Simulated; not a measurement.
# Rh4Ti4As4, PBE: a self-consistent calculation at fixed positions

Program: an electronic-structure code (development build), plane waves with its own PAW datasets. The cell is a slab in vacuum. It was generated, and needn't be a real material.

## Input

Lengths are in Å, energies in eV and positions fractional. Keys for the starting density, mixing and convergence are left out.

```yaml
crystal:
  lattice:
    - [6.539488, 0.0, 0.0]
    - [0.224607, 3.74789, 0.0]
    - [0.0, 0.0, 14.680758]
  atoms:
    - { symbol: Rh, position: [0.821774, 0.244156, 0.101989] }
    - { symbol: Rh, position: [0.595865, 0.812149, 0.336226] }
    - { symbol: Rh, position: [0.323483, 0.256677, 0.275799] }
    - { symbol: Rh, position: [0.129736, 0.766495, 0.034618] }
    - { symbol: Ti, position: [0.909018, 0.322901, 0.397535] }
    - { symbol: Ti, position: [0.517785, 0.776953, 0.153801] }
    - { symbol: Ti, position: [0.400035, 0.292956, 0.446732] }
    - { symbol: Ti, position: [0.994065, 0.801375, 0.215318] }
    - { symbol: As, position: [0.2258, 0.264757, 0.123793] }
    - { symbol: As, position: [0.201786, 0.816645, 0.361109] }
    - { symbol: As, position: [0.710713, 0.287924, 0.240035] }
    - { symbol: As, position: [0.765652, 0.755289, 0.02007] }
kpoints:
  mp_grid: { grid: [3, 5, 1], shift: [0.5, 0.0, 0.0] }
magnetization:
  spin_polarized: false
scf:
  occupations: { method: fermi_dirac }
  lower_state_search: "off"
hamiltonian:
  pseudopotentials: { kind: paw }
  xc: pbe
basis:
  ecutwfc: 420
```

## Result

- Free energy: -55036.1335 eV per cell, -4586.3445 eV per atom (its zero depends on the PAW datasets)
- Energy extrapolated to zero smearing: -55035.9207 eV per cell
- Valence electrons: 176
- k-points at the start of the run: 8
- Spin: not polarised

Electrons near each atom are the smooth valence density's integral over a sphere (radii in Å: Rh 1.40, Ti 1.40, As 1.40). The spheres may overlap, only waves up to 11 Å⁻¹ are summed, and the values aren't ionic charges.

| Atom | Electrons |
|---|---|
| Rh 1 | 17.02 |
| Rh 2 | 16.52 |
| Rh 3 | 16.84 |
| Rh 4 | 16.40 |
| Ti 5 | 10.64 |
| Ti 6 | 11.08 |
| Ti 7 | 10.81 |
| Ti 8 | 11.04 |
| As 9 | 14.67 |
| As 10 | 14.67 |
| As 11 | 15.00 |
| As 12 | 14.59 |

Long-wave Fourier components of the smooth valence density, as its integral over the cell times exp(-iG·r), in electrons:

| h k l | d, Å | Re | Im |
|---|---|---|---|
| 0 0 1 | 14.681 | 23.7 | -114 |
| 0 0 2 | 7.340 | -8.27 | -5.58 |
| 1 0 0 | 6.528 | 2.29 | -0.90 |
| 1 0 1 | 5.965 | 17.9 | 18.3 |
| 1 0 -1 | 5.965 | 22.0 | 7.05 |
| 0 0 3 | 4.894 | 21.9 | -29.9 |
| 1 0 2 | 4.878 | 24.9 | -11.8 |
| 1 0 -2 | 4.878 | 7.77 | 13.5 |
| 1 0 3 | 3.916 | -0.41 | -12.3 |
| 1 0 -3 | 3.916 | 9.66 | 13.7 |
| 0 1 0 | 3.748 | 5.55 | -0.75 |
| 0 0 4 | 3.670 | -6.94 | -16.0 |
| 0 1 1 | 3.631 | -7.04 | 8.63 |
| 0 1 -1 | 3.631 | 11.3 | 18.8 |

This state isn't known to be the ground state.
